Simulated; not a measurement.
# Ni2Ti2O6, r2SCAN: a self-consistent calculation at fixed positions

Program: an electronic-structure code (development build), plane waves with its own PAW datasets. The cell is a slab in vacuum. It was generated, and needn't be a real material.

## Input

Lengths are in Å, energies in eV and positions fractional. Keys for the starting density, mixing and convergence are left out.

```yaml
crystal:
  lattice:
    - [5.125284, 0.0, 0.0]
    - [2.613475, 4.919859, 0.0]
    - [0.0, 0.0, 20.7635157]
  atoms:
    - { symbol: Ni, position: [0.662161, 0.029457, 0.40937191], spin: 2.0 }
    - { symbol: Ni, position: [0.201791, 0.838938, 0.45669141], spin: 2.0 }
    - { symbol: Ti, position: [0.494204, 0.268526, 0.57245649], spin: 1.0 }
    - { symbol: Ti, position: [0.925627, 0.409451, 0.51291301], spin: 1.0 }
    - { symbol: O, position: [0.690633, 0.632474, 0.4487968] }
    - { symbol: O, position: [0.710728, 0.464876, 0.59062809] }
    - { symbol: O, position: [0.212072, 0.567986, 0.53745578] }
    - { symbol: O, position: [0.172513, 0.24634, 0.41825266] }
    - { symbol: O, position: [0.83553, 0.142702, 0.49453833] }
    - { symbol: O, position: [0.276434, 0.075323, 0.55892794] }
kpoints:
  mp_grid: { grid: [4, 4, 1], shift: [0.5, 0.0, 0.0] }
magnetization:
  spin_polarized: true
scf:
  occupations: { method: gaussian, width: 0.0457 }
hamiltonian:
  pseudopotentials: { kind: paw }
  xc: r2scan
efield:
  axis: 3
  dipole_correction: true
  amplitude: -0.186
basis:
  ecutwfc: 500
```

## Result

- Free energy: -20109.5067 eV per cell, -2010.9507 eV per atom (its zero depends on the PAW datasets)
- Energy extrapolated to zero smearing: -20109.5067 eV per cell
- Valence electrons: 96
- k-points at the start of the run: 8
- Spin: collinear
- Total spin moment of the cell: about 4.0 μB

Electrons near each atom are the smooth valence density's integral over a sphere (radii in Å: Ni 1.38, Ti 1.40, O 0.95). The spheres may overlap, only waves up to 11 Å⁻¹ are summed, and the values aren't ionic charges. The spin moments are the program's own, from other spheres that don't overlap.

| Atom | Electrons | Spin moment, μB |
|---|---|---|
| Ni 1 | 16.80 | 1.47 |
| Ni 2 | 16.95 | 1.58 |
| Ti 3 | 11.67 | 0.01 |
| Ti 4 | 12.09 | 0.00 |
| O 5 | 5.62 | 0.14 |
| O 6 | 5.68 | 0.01 |
| O 7 | 5.72 | 0.02 |
| O 8 | 5.43 | 0.45 |
| O 9 | 5.76 | 0.09 |
| O 10 | 5.63 | 0.06 |

Long-wave Fourier components of the smooth valence density, as the integral over the cell of the density times exp(-iG·r), in electrons:

| h k l | d, Å | Re | Im |
|---|---|---|---|
| 0 0 1 | 20.764 | -87.9 | -6.48 |
| 0 0 2 | 10.382 | 66.1 | 11.0 |
| 0 0 3 | 6.921 | -37.0 | -12.4 |
| 0 0 4 | 5.191 | 8.41 | 10.6 |
| 0 1 0 | 4.920 | 9.08 | -11.1 |
| 0 1 1 | 4.787 | -1.56 | -3.66 |
| 0 1 -1 | 4.787 | -13.1 | 22.2 |
| 1 1 0 | 4.565 | 3.86 | 0.61 |
| 1 0 0 | 4.526 | -1.98 | 1.65 |
| 1 1 1 | 4.458 | -1.01 | 3.03 |
| 1 1 -1 | 4.458 | -8.31 | -1.56 |
| 0 1 2 | 4.446 | -8.31 | 17.5 |
| 0 1 -2 | 4.446 | 13.8 | -26.4 |
| 1 0 1 | 4.422 | 2.66 | -1.79 |

This state isn't known to be the ground state.
